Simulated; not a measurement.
# Ga4S6, PBEsol: a self-consistent calculation at fixed positions

Program: an electronic-structure code (development build), plane waves with its own PAW datasets. The cell is a known structure type with other elements put in, at an estimated volume, with no exact symmetry. It was generated, and needn't be a real material.

## Input

Lengths are in Å, energies in eV and positions fractional. Keys for the starting density, mixing and convergence are left out.

```yaml
crystal:
  lattice:
    - [-0.03378683, 6.32880248, -0.04663589]
    - [5.52469708, -3.19374228, 0.06567132]
    - [3.55820346, 0.02461064, -5.8603355]
  atoms:
    - { symbol: Ga, position: [0.419074, 0.058127, 0.84739] }
    - { symbol: Ga, position: [0.680892, 0.11094, 0.360928] }
    - { symbol: Ga, position: [0.1247, 0.424039, 0.907513] }
    - { symbol: Ga, position: [0.237305, 0.428905, 0.38983] }
    - { symbol: S, position: [0.092876, 0.062513, 0.943764] }
    - { symbol: S, position: [0.846469, 0.91242, 0.544583] }
    - { symbol: S, position: [0.248344, 0.67083, 0.531901] }
    - { symbol: S, position: [0.445904, 0.650875, 0.009751] }
    - { symbol: S, position: [0.769108, 0.366892, 0.975178] }
    - { symbol: S, position: [0.545553, 0.379743, 0.481116] }
kpoints:
  mp_grid: { grid: [4, 4, 3], shift: [0.0, 0.5, 0.5] }
magnetization:
  spin_polarized: false
scf:
  occupations: { method: fermi_dirac }
  lower_state_search: "off"
hamiltonian:
  pseudopotentials: { kind: paw }
  xc: pbesol
basis:
  ecutwfc: 420
```

## Result

- Free energy: -20285.7053 eV per cell, -2028.5705 eV per atom (its zero depends on the PAW datasets)
- Energy extrapolated to zero smearing: -20285.7051 eV per cell
- Valence electrons: 88
- k-points at the start of the run: 24
- Spin: not polarised

Electrons near each atom are the smooth valence density's integral over a sphere (radii in Å: Ga 1.40, S 1.32). The spheres may overlap, only waves up to 11 Å⁻¹ are summed, and the values aren't ionic charges.

| Atom | Electrons |
|---|---|
| Ga 1 | 12.23 |
| Ga 2 | 12.34 |
| Ga 3 | 12.95 |
| Ga 4 | 12.44 |
| S 5 | 5.51 |
| S 6 | 5.33 |
| S 7 | 5.54 |
| S 8 | 5.39 |
| S 9 | 5.45 |
| S 10 | 5.41 |

Long-wave Fourier components of the smooth valence density, as its integral over the cell times exp(-iG·r), in electrons:

| h k l | d, Å | Re | Im |
|---|---|---|---|
| 0 0 1 | 5.887 | -0.15 | 3.42 |
| 1 -1 0 | 5.301 | -12.0 | 18.2 |
| 1 0 0 | 5.219 | -7.10 | -13.3 |
| 0 1 1 | 5.217 | -2.93 | 2.34 |
| 0 1 0 | 4.729 | -3.72 | -18.8 |
| 1 0 1 | 4.644 | 14.1 | -5.14 |
| 1 -1 -1 | 4.621 | -14.4 | -4.43 |
| 1 -1 1 | 3.491 | 6.02 | -6.96 |
| 1 0 -1 | 3.435 | -4.14 | -7.89 |
| 0 1 2 | 3.400 | 9.31 | 0.45 |
| 1 -2 -1 | 3.189 | 3.21 | -23.2 |
| 2 -1 0 | 3.164 | 19.6 | 6.11 |
| 1 1 1 | 3.161 | 1.57 | -32.1 |
| 0 1 -1 | 3.010 | 2.05 | -4.72 |

This state isn't known to be the ground state.
